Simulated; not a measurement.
# La2In2, r2SCAN: a self-consistent calculation at fixed positions

Program: an electronic-structure code (development build), plane waves with its own PAW datasets. The cell is a known structure type with other elements put in, at an estimated volume. It was generated, and needn't be a real material.

## Input

Lengths are in Å, energies in eV and positions fractional. Keys for the starting density, mixing and convergence are left out.

```yaml
crystal:
  lattice:
    - [4.774865, 0.0, 0.0]
    - [2.387433, -5.897357, 0.0]
    - [0.0, 0.0, -4.307635]
  atoms:
    - { symbol: La, position: [0.1401, 0.7198, 0.75] }
    - { symbol: La, position: [0.8599, 0.2802, 0.25] }
    - { symbol: In, position: [0.4326, 0.1348, 0.75] }
    - { symbol: In, position: [0.5674, 0.8652, 0.25] }
kpoints:
  mp_grid: { grid: [4, 3, 4], shift: [0.0, 0.0, 0.5] }
magnetization:
  spin_polarized: false
scf:
  occupations: { method: fermi_dirac }
  lower_state_search: "off"
hamiltonian:
  pseudopotentials: { kind: paw }
  xc: r2scan
basis:
  ecutwfc: 500
```

## Result

- Free energy: -23755.2420 eV per cell, -5938.8105 eV per atom (its zero depends on the PAW datasets)
- Energy extrapolated to zero smearing: -23755.1903 eV per cell
- Valence electrons: 48
- k-points at the start of the run: 14
- Spin: not polarised

Electrons near each atom are the smooth valence density's integral over a sphere (radii in Å: La 1.40, In 1.40). The spheres may overlap, only waves up to 11 Å⁻¹ are summed, and the values aren't ionic charges.

| Atom | Electrons |
|---|---|
| La 1 | 8.17 |
| La 2 | 8.17 |
| In 3 | 11.75 |
| In 4 | 11.75 |

Long-wave Fourier components of the smooth valence density, as the integral over the cell of the density times exp(-iG·r), in electrons:

| h k l | d, Å | Re | Im |
|---|---|---|---|
| 0 1 0 | 5.897 | 11.8 | 0.00 |
| 1 0 0 | 4.426 | -9.74 | 0.00 |
| 1 1 0 | 4.426 | -9.75 | 0.00 |
| 0 1 1 | 3.478 | 3.28 | 0.00 |
| 0 1 -1 | 3.478 | -3.28 | 0.00 |
| 1 0 1 | 3.087 | 12.8 | 0.00 |
| 1 0 -1 | 3.087 | -12.8 | 0.00 |
| 1 1 1 | 3.087 | -12.8 | 0.00 |
| 1 1 -1 | 3.087 | 12.8 | 0.00 |
| 1 2 0 | 3.035 | -11.5 | 0.00 |
| 1 -1 0 | 3.035 | -11.5 | 0.00 |
| 0 2 0 | 2.949 | -9.25 | 0.00 |
| 1 2 1 | 2.481 | -14.3 | 0.00 |
| 1 2 -1 | 2.481 | 14.3 | 0.00 |

This state isn't known to be the ground state.
